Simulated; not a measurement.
# Yb2Ce2Se6, PBE: a self-consistent calculation at fixed positions

Program: an electronic-structure code (development build), plane waves with its own PAW datasets. The cell matches entry 1532899 of the Crystallography Open Database, at 1.037 times its volume per atom.

## Input

Lengths are in Å, energies in eV and positions fractional. Keys for the starting density, mixing and convergence are left out.

```yaml
crystal:
  lattice:
    - [4.072037, 0.0, 0.0]
    - [2.036019, -6.611469, 0.0]
    - [0.0, 0.0, -10.004496]
  atoms:
    - { symbol: Yb, position: [0.0, 0.0, 0.0] }
    - { symbol: Yb, position: [0.0, 0.0, 0.5] }
    - { symbol: Ce, position: [0.74821, 0.50358, 0.75] }
    - { symbol: Ce, position: [0.25179, 0.49642, 0.25] }
    - { symbol: Se, position: [0.08601, 0.82798, 0.75] }
    - { symbol: Se, position: [0.91399, 0.17202, 0.25] }
    - { symbol: Se, position: [0.35619, 0.28762, 0.93755] }
    - { symbol: Se, position: [0.64381, 0.71238, 0.43755] }
    - { symbol: Se, position: [0.64381, 0.71238, 0.06245] }
    - { symbol: Se, position: [0.35619, 0.28762, 0.56245] }
kpoints:
  mp_grid: { grid: [5, 3, 2], shift: [0.0, 0.0, 0.5] }
magnetization:
  spin_polarized: false
scf:
  occupations: { method: fermi_dirac }
  lower_state_search: "off"
hamiltonian:
  pseudopotentials: { kind: paw }
  xc: pbe
basis:
  ecutwfc: 420
```

## Result

- Free energy: -73573.3309 eV per cell, -7357.3331 eV per atom (its zero depends on the PAW datasets)
- Energy extrapolated to zero smearing: -73573.0029 eV per cell
- Valence electrons: 168
- k-points at the start of the run: 8
- Spin: not polarised

Electrons near each atom are the smooth valence density's integral over a sphere (radii in Å: Yb 1.40, Ce 1.40, Se 1.40). The spheres may overlap, only waves up to 11 Å⁻¹ are summed, and the values aren't ionic charges.

| Atom | Electrons |
|---|---|
| Yb 1 | 22.03 |
| Yb 2 | 22.03 |
| Ce 3 | 9.20 |
| Ce 4 | 9.20 |
| Se 5 | 15.15 |
| Se 6 | 15.15 |
| Se 7 | 15.05 |
| Se 8 | 15.05 |
| Se 9 | 15.05 |
| Se 10 | 15.05 |

Long-wave Fourier components of the smooth valence density, as its integral over the cell times exp(-iG·r), in electrons:

| h k l | d, Å | Re | Im |
|---|---|---|---|
| 0 1 0 | 6.612 | 24.6 | 0.00 |
| 0 1 1 | 5.516 | -4.37 | 0.00 |
| 0 1 -1 | 5.516 | 4.37 | 0.00 |
| 0 0 2 | 5.002 | 36.0 | 0.00 |
| 0 1 2 | 3.989 | 30.4 | 0.00 |
| 0 1 -2 | 3.989 | 30.4 | 0.00 |
| 1 0 0 | 3.892 | 27.5 | 0.00 |
| 1 1 0 | 3.892 | 27.5 | 0.00 |
| 1 0 1 | 3.627 | 15.4 | 0.00 |
| 1 0 -1 | 3.627 | -15.4 | 0.00 |
| 1 1 1 | 3.627 | -15.4 | 0.00 |
| 1 1 -1 | 3.627 | 15.4 | 0.00 |
| 0 2 0 | 3.306 | -9.09 | 0.00 |
| 0 2 1 | 3.139 | -26.1 | 0.00 |

This state isn't known to be the ground state.
